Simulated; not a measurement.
# As4Nd2Ni4, PBE: a self-consistent calculation at fixed positions

Program: an electronic-structure code (development build), plane waves with its own PAW datasets. The cell is disordered. It was generated, and needn't be a real material.

## Input

Lengths are in Å, energies in eV and positions fractional. Keys for the starting density, mixing and convergence are left out.

```yaml
crystal:
  lattice:
    - [4.978155, -0.438844, 0.392675]
    - [0.07757, 6.517912, -0.760415]
    - [0.659098, -0.125098, 5.170936]
  atoms:
    - { symbol: As, position: [0.281326, 0.41349, 0.345363] }
    - { symbol: As, position: [0.539039, 0.233645, 0.604978] }
    - { symbol: As, position: [0.80381, 0.166908, 0.200639] }
    - { symbol: As, position: [0.948201, 0.086812, 0.717289] }
    - { symbol: Nd, position: [0.55469, 0.809069, 0.448044] }
    - { symbol: Nd, position: [0.323411, 0.038221, 0.031977] }
    - { symbol: Ni, position: [0.850387, 0.508144, 0.572806] }
    - { symbol: Ni, position: [0.988769, 0.4182, 0.936743] }
    - { symbol: Ni, position: [0.835838, 0.784833, 0.917176] }
    - { symbol: Ni, position: [0.085545, 0.691599, 0.240673] }
kpoints:
  mp_grid: { grid: [4, 3, 4], shift: [0.5, 0.0, 0.0] }
magnetization:
  spin_polarized: false
scf:
  occupations: { method: fermi_dirac }
  lower_state_search: "off"
hamiltonian:
  pseudopotentials: { kind: paw }
  xc: pbe
basis:
  ecutwfc: 420
```

## Result

- Free energy: -57441.8257 eV per cell, -5744.1826 eV per atom (its zero depends on the PAW datasets)
- Energy extrapolated to zero smearing: -57441.3184 eV per cell
- Valence electrons: 160
- k-points at the start of the run: 24
- Spin: not polarised

Electrons near each atom are the smooth valence density's integral over a sphere (radii in Å: As 1.40, Nd 1.40, Ni 1.38). The spheres may overlap, only waves up to 11 Å⁻¹ are summed, and the values aren't ionic charges.

| Atom | Electrons |
|---|---|
| As 1 | 14.33 |
| As 2 | 14.57 |
| As 3 | 14.63 |
| As 4 | 14.41 |
| Nd 5 | 11.77 |
| Nd 6 | 11.93 |
| Ni 7 | 18.01 |
| Ni 8 | 17.82 |
| Ni 9 | 17.75 |
| Ni 10 | 17.90 |

Long-wave Fourier components of the smooth valence density, as its integral over the cell times exp(-iG·r), in electrons:

| h k l | d, Å | Re | Im |
|---|---|---|---|
| 0 1 0 | 6.490 | -10.3 | -6.50 |
| 0 0 1 | 5.064 | -0.17 | -2.54 |
| 1 0 0 | 4.898 | 34.8 | 20.6 |
| 0 1 -1 | 4.254 | 3.99 | 1.03 |
| 1 -1 0 | 4.023 | -17.9 | -4.77 |
| 1 0 1 | 3.927 | 1.46 | 3.35 |
| 1 1 0 | 3.805 | -21.1 | 14.2 |
| 0 1 1 | 3.774 | 23.1 | 12.7 |
| 1 -1 1 | 3.593 | 10.2 | 17.1 |
| 0 2 0 | 3.245 | -6.58 | -2.68 |
| 1 0 -1 | 3.219 | 46.9 | -6.93 |
| 1 1 1 | 3.167 | 10.1 | -10.6 |
| 1 1 -1 | 2.931 | -28.5 | 8.43 |
| 0 2 -1 | 2.899 | 1.66 | -7.17 |

This state isn't known to be the ground state.
